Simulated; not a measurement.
# Ba2Ti2O6, r2SCAN: a self-consistent calculation at fixed positions

Program: an electronic-structure code (development build), plane waves with its own PAW datasets. The cell matches entry 2100860 of the Crystallography Open Database, at 0.961 times its volume per atom.

## Input

Lengths are in Å, energies in eV and positions fractional. Keys for the starting density, mixing and convergence are left out.

```yaml
crystal:
  lattice:
    - [3.94650456, 0.0, 0.0]
    - [0.0, 3.94650456, 0.0]
    - [0.0, 0.0, 7.9289241]
  atoms:
    - { symbol: Ba, position: [0.0, 0.0, 0.0] }
    - { symbol: Ba, position: [0.0, 0.0, 0.5] }
    - { symbol: Ti, position: [0.5, 0.5, 0.25] }
    - { symbol: Ti, position: [0.5, 0.5, 0.75] }
    - { symbol: O, position: [0.5, 0.5, 0.0] }
    - { symbol: O, position: [0.5, 0.5, 0.5] }
    - { symbol: O, position: [0.5, 0.0, 0.25] }
    - { symbol: O, position: [0.5, 0.0, 0.75] }
    - { symbol: O, position: [0.0, 0.5, 0.25] }
    - { symbol: O, position: [0.0, 0.5, 0.75] }
kpoints:
  mp_grid: { grid: [5, 5, 3], shift: [0.5, 0.5, 0.0] }
magnetization:
  spin_polarized: true
scf:
  occupations: { method: fermi_dirac }
hamiltonian:
  pseudopotentials: { kind: paw }
  xc: r2scan
basis:
  ecutwfc: 500
```

## Result

- Free energy: -20367.5172 eV per cell, -2036.7517 eV per atom (its zero depends on the PAW datasets)
- Energy extrapolated to zero smearing: -20367.5172 eV per cell
- Valence electrons: 80
- k-points at the start of the run: 12
- Spin: collinear, with every site's spin moment under 0.01 μB

Electrons near each atom are the smooth valence density's integral over a sphere (radii in Å: Ba 1.40, Ti 1.40, O 0.95). The spheres may overlap, only waves up to 11 Å⁻¹ are summed, and the values aren't ionic charges.

| Atom | Electrons |
|---|---|
| Ba 1 | 7.47 |
| Ba 2 | 7.47 |
| Ti 3 | 11.84 |
| Ti 4 | 11.84 |
| O 5 | 5.77 |
| O 6 | 5.77 |
| O 7 | 5.77 |
| O 8 | 5.77 |
| O 9 | 5.77 |
| O 10 | 5.77 |

Long-wave Fourier components of the smooth valence density, as its integral over the cell times exp(-iG·r), in electrons:

| h k l | d, Å | Re | Im |
|---|---|---|---|
| 0 0 2 | 3.965 | -17.0 | 0.00 |
| 0 1 0 | 3.946 | -17.0 | 0.00 |
| 1 0 0 | 3.946 | -17.0 | 0.00 |
| 0 1 2 | 2.797 | 10.8 | 0.00 |
| 0 1 -2 | 2.797 | 10.8 | 0.00 |
| 1 0 2 | 2.797 | 10.8 | 0.00 |
| 1 0 -2 | 2.797 | 10.8 | 0.00 |
| 1 1 0 | 2.791 | 10.7 | 0.00 |
| 1 -1 0 | 2.791 | 10.7 | 0.00 |
| 1 1 2 | 2.282 | 14.0 | 0.00 |
| 1 1 -2 | 2.282 | 14.0 | 0.00 |
| 1 -1 2 | 2.282 | 14.0 | 0.00 |
| 1 -1 -2 | 2.282 | 14.0 | 0.00 |
| 0 0 4 | 1.982 | 29.3 | 0.00 |

This state isn't known to be the ground state.
